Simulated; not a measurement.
# LuRu2Si2, BLYP: a self-consistent calculation at fixed positions

Program: an electronic-structure code (development build), plane waves with its own PAW datasets. The cell is disordered. It was generated, and needn't be a real material.

## Input

Lengths are in Å, energies in eV and positions fractional. Keys for the starting density, mixing and convergence are left out.

```yaml
crystal:
  lattice:
    - [4.214904, -0.047308, -0.256955]
    - [0.215306, 4.684074, 0.205017]
    - [0.363693, -0.876638, 4.239066]
  atoms:
    - { symbol: Lu, position: [0.551377, 0.920812, 0.447025] }
    - { symbol: Ru, position: [0.910037, 0.395371, 0.343174] }
    - { symbol: Ru, position: [0.335589, 0.393708, 0.907022] }
    - { symbol: Si, position: [0.208542, 0.909111, 0.95633] }
    - { symbol: Si, position: [0.796086, 0.65871, 0.890668] }
kpoints:
  mp_grid: { grid: [4, 4, 4], shift: [0.0, 0.5, 0.5] }
magnetization:
  spin_polarized: false
scf:
  occupations: { method: fermi_dirac, width: 0.0152 }
  lower_state_search: "off"
hamiltonian:
  pseudopotentials: { kind: paw }
  xc: blyp
basis:
  ecutwfc: 420
```

## Result

- Free energy: -27818.8907 eV per cell, -5563.7781 eV per atom (its zero depends on the PAW datasets)
- Energy extrapolated to zero smearing: -27818.8901 eV per cell
- Valence electrons: 65
- k-points at the start of the run: 32
- Spin: not polarised

Electrons near each atom are the smooth valence density's integral over a sphere (radii in Å: Lu 1.40, Ru 1.40, Si 1.40). The spheres may overlap, only waves up to 11 Å⁻¹ are summed, and the values aren't ionic charges.

| Atom | Electrons |
|---|---|
| Lu 1 | 23.20 |
| Ru 2 | 15.13 |
| Ru 3 | 15.38 |
| Si 4 | 3.96 |
| Si 5 | 4.09 |

Long-wave Fourier components of the smooth valence density, as its integral over the cell times exp(-iG·r), in electrons:

| h k l | d, Å | Re | Im |
|---|---|---|---|
| 0 1 0 | 4.634 | -1.18 | -2.54 |
| 0 0 1 | 4.289 | -11.9 | -8.15 |
| 1 0 0 | 4.219 | -14.0 | 2.47 |
| 0 1 -1 | 3.425 | -17.1 | -5.45 |
| 1 1 0 | 3.178 | -22.6 | -3.80 |
| 1 -1 0 | 3.064 | -12.1 | 15.1 |
| 1 0 1 | 3.057 | 17.9 | -19.5 |
| 1 0 -1 | 2.961 | -2.96 | -11.2 |
| 0 1 1 | 2.928 | -15.3 | -10.9 |
| 1 1 -1 | 2.661 | 27.6 | 6.92 |
| 1 -1 1 | 2.657 | 25.1 | 5.33 |
| 1 1 1 | 2.458 | 3.62 | 18.9 |
| 1 -1 -1 | 2.357 | 16.3 | -22.2 |
| 0 2 0 | 2.317 | 11.3 | 25.8 |

This state isn't known to be the ground state.
